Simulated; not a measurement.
# Cs2Ho2Cd2Te6, a composed functional: a self-consistent calculation at fixed positions

Program: an electronic-structure code (development build), plane waves with its own PAW datasets. The cell is strained, with displaced atoms. It was generated, and needn't be a real material.

## Input

Lengths are in Å, energies in eV and positions fractional. Keys for the starting density, mixing and convergence are left out.

```yaml
crystal:
  lattice:
    - [4.343334, 0.010043, -0.002873]
    - [2.152803, -8.186631, -0.037519]
    - [0.007533, -0.050368, -11.795216]
  atoms:
    - { symbol: Cs, position: [0.274786, 0.499643, 0.751441] }
    - { symbol: Cs, position: [0.766483, 0.489322, 0.23401] }
    - { symbol: Ho, position: [0.525196, 0.017589, 0.49811] }
    - { symbol: Ho, position: [0.445805, 0.003527, 0.001381] }
    - { symbol: Cd, position: [0.013161, 0.929387, 0.248766] }
    - { symbol: Cd, position: [0.970495, 0.093616, 0.753154] }
    - { symbol: Te, position: [0.137881, 0.754795, 0.459012] }
    - { symbol: Te, position: [0.864087, 0.261167, 0.938975] }
    - { symbol: Te, position: [0.891294, 0.243532, 0.55324] }
    - { symbol: Te, position: [0.151047, 0.748879, 0.036519] }
    - { symbol: Te, position: [0.45598, 0.109259, 0.238251] }
    - { symbol: Te, position: [0.6132, 0.859058, 0.741397] }
kpoints:
  mp_grid: { grid: [4, 3, 2], shift: [0.0, 0.5, 0.5] }
magnetization:
  spin_polarized: false
scf:
  occupations: { method: methfessel_paxton, width: 0.0985 }
  lower_state_search: "off"
hamiltonian:
  pseudopotentials: { kind: paw }
  xc:
    exchange: { pbe: { weight: 1.0, kappa: 0.764, mu: 0.2705 } }
    correlation: lda
basis:
  ecutwfc: 420
```

## Result

- Free energy: -93674.5441 eV per cell, -7806.2120 eV per atom (its zero depends on the PAW datasets)
- Energy extrapolated to zero smearing: -93674.5228 eV per cell
- Valence electrons: 196
- k-points at the start of the run: 12
- Spin: not polarised

Electrons near each atom are the smooth valence density's integral over a sphere (radii in Å: Cs 1.40, Ho 1.40, Cd 1.40, Te 1.40). The spheres may overlap, only waves up to 11 Å⁻¹ are summed, and the values aren't ionic charges.

| Atom | Electrons |
|---|---|
| Cs 1 | 6.73 |
| Cs 2 | 6.71 |
| Ho 3 | 18.97 |
| Ho 4 | 18.98 |
| Cd 5 | 18.92 |
| Cd 6 | 18.91 |
| Te 7 | 14.20 |
| Te 8 | 14.31 |
| Te 9 | 14.33 |
| Te 10 | 14.26 |
| Te 11 | 14.41 |
| Te 12 | 14.24 |

Long-wave Fourier components of the smooth valence density, as its integral over the cell times exp(-iG·r), in electrons:

| h k l | d, Å | Re | Im |
|---|---|---|---|
| 0 0 1 | 11.795 | 1.59 | 3.08 |
| 0 1 0 | 8.191 | 76.8 | -3.27 |
| 0 1 1 | 6.755 | 12.4 | -3.42 |
| 0 1 -1 | 6.701 | -16.2 | 4.57 |
| 0 0 2 | 5.897 | 6.07 | -2.44 |
| 0 1 2 | 4.806 | -1.11 | 0.13 |
| 0 1 -2 | 4.766 | -2.41 | 3.37 |
| 1 0 0 | 4.203 | 11.4 | 1.04 |
| 1 1 0 | 4.194 | 11.9 | -1.70 |
| 0 2 0 | 4.096 | 10.2 | -4.67 |
| 1 0 -1 | 3.960 | 14.6 | -11.1 |
| 1 0 1 | 3.958 | -17.2 | -3.83 |
| 1 1 1 | 3.956 | 19.7 | -7.71 |
| 1 1 -1 | 3.947 | -17.3 | -10.3 |

This state isn't known to be the ground state.
